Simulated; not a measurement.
# BiAgCs2Cl6, LDA with spin-orbit coupling: a self-consistent calculation at fixed positions

Program: an electronic-structure code (development build), plane waves with its own PAW datasets. The cell is a known structure type with other elements put in, at an estimated volume. It was generated, and needn't be a real material.

## Input

Lengths are in Å, energies in eV and positions fractional. Keys for the starting density, mixing and convergence are left out.

```yaml
crystal:
  lattice:
    - [0.0, 5.416872, 5.416872]
    - [5.416872, 0.0, 5.416872]
    - [5.416872, 5.416872, 0.0]
  atoms:
    - { symbol: Bi, position: [0.0, 0.0, 0.0] }
    - { symbol: Ag, position: [0.5, 0.5, 0.5] }
    - { symbol: Cs, position: [0.25, 0.25, 0.25] }
    - { symbol: Cs, position: [0.75, 0.75, 0.75] }
    - { symbol: Cl, position: [0.25055, 0.74945, 0.25055] }
    - { symbol: Cl, position: [0.25055, 0.74945, 0.74945] }
    - { symbol: Cl, position: [0.74945, 0.25055, 0.74945] }
    - { symbol: Cl, position: [0.74945, 0.25055, 0.25055] }
    - { symbol: Cl, position: [0.25055, 0.25055, 0.74945] }
    - { symbol: Cl, position: [0.74945, 0.74945, 0.25055] }
kpoints:
  mp_grid: { grid: [3, 3, 3], shift: [0.0, 0.0, 0.0] }
magnetization:
  noncollinear: true
  spin_orbit: true
scf:
  occupations: { method: cold, width: 0.0997 }
hamiltonian:
  pseudopotentials: { kind: paw_fr }
  xc: lda
basis:
  ecutwfc: 420
```

## Result

- Free energy: -36881.3106 eV per cell, -3688.1311 eV per atom (its zero depends on the PAW datasets)
- Energy extrapolated to zero smearing: -36881.3106 eV per cell
- Valence electrons: 94
- k-points at the start of the run: 4
- Spin: spinor wavefunctions, with every site's spin moment under 0.01 μB

Electrons near each atom are the smooth valence density's integral over a sphere (radii in Å: Bi 1.40, Ag 1.40, Cs 1.40, Cl 1.28). The spheres may overlap, only waves up to 11 Å⁻¹ are summed, and the values aren't ionic charges.

| Atom | Electrons |
|---|---|
| Bi 1 | 12.64 |
| Ag 2 | 17.87 |
| Cs 3 | 6.65 |
| Cs 4 | 6.65 |
| Cl 5 | 6.15 |
| Cl 6 | 6.15 |
| Cl 7 | 6.15 |
| Cl 8 | 6.15 |
| Cl 9 | 6.15 |
| Cl 10 | 6.15 |

Long-wave Fourier components of the smooth valence density, as its integral over the cell times exp(-iG·r), in electrons:

| h k l | d, Å | Re | Im |
|---|---|---|---|
| 0 1 0 | 6.255 | -4.74 | 0.00 |
| 1 0 0 | 6.255 | -4.74 | 0.00 |
| 1 1 1 | 6.255 | -4.74 | 0.00 |
| 0 0 1 | 6.255 | -4.74 | 0.00 |
| 0 1 1 | 5.417 | 27.4 | 0.00 |
| 1 0 1 | 5.417 | 27.4 | 0.00 |
| 1 1 0 | 5.417 | 27.4 | 0.00 |
| 1 1 2 | 3.830 | 23.7 | 0.00 |
| 1 2 1 | 3.830 | 23.7 | 0.00 |
| 1 -1 0 | 3.830 | 23.7 | 0.00 |
| 2 1 1 | 3.830 | 23.7 | 0.00 |
| 0 1 -1 | 3.830 | 23.7 | 0.00 |
| 1 0 -1 | 3.830 | 23.7 | 0.00 |
| 0 2 1 | 3.267 | -4.83 | 0.00 |

This state isn't known to be the ground state.
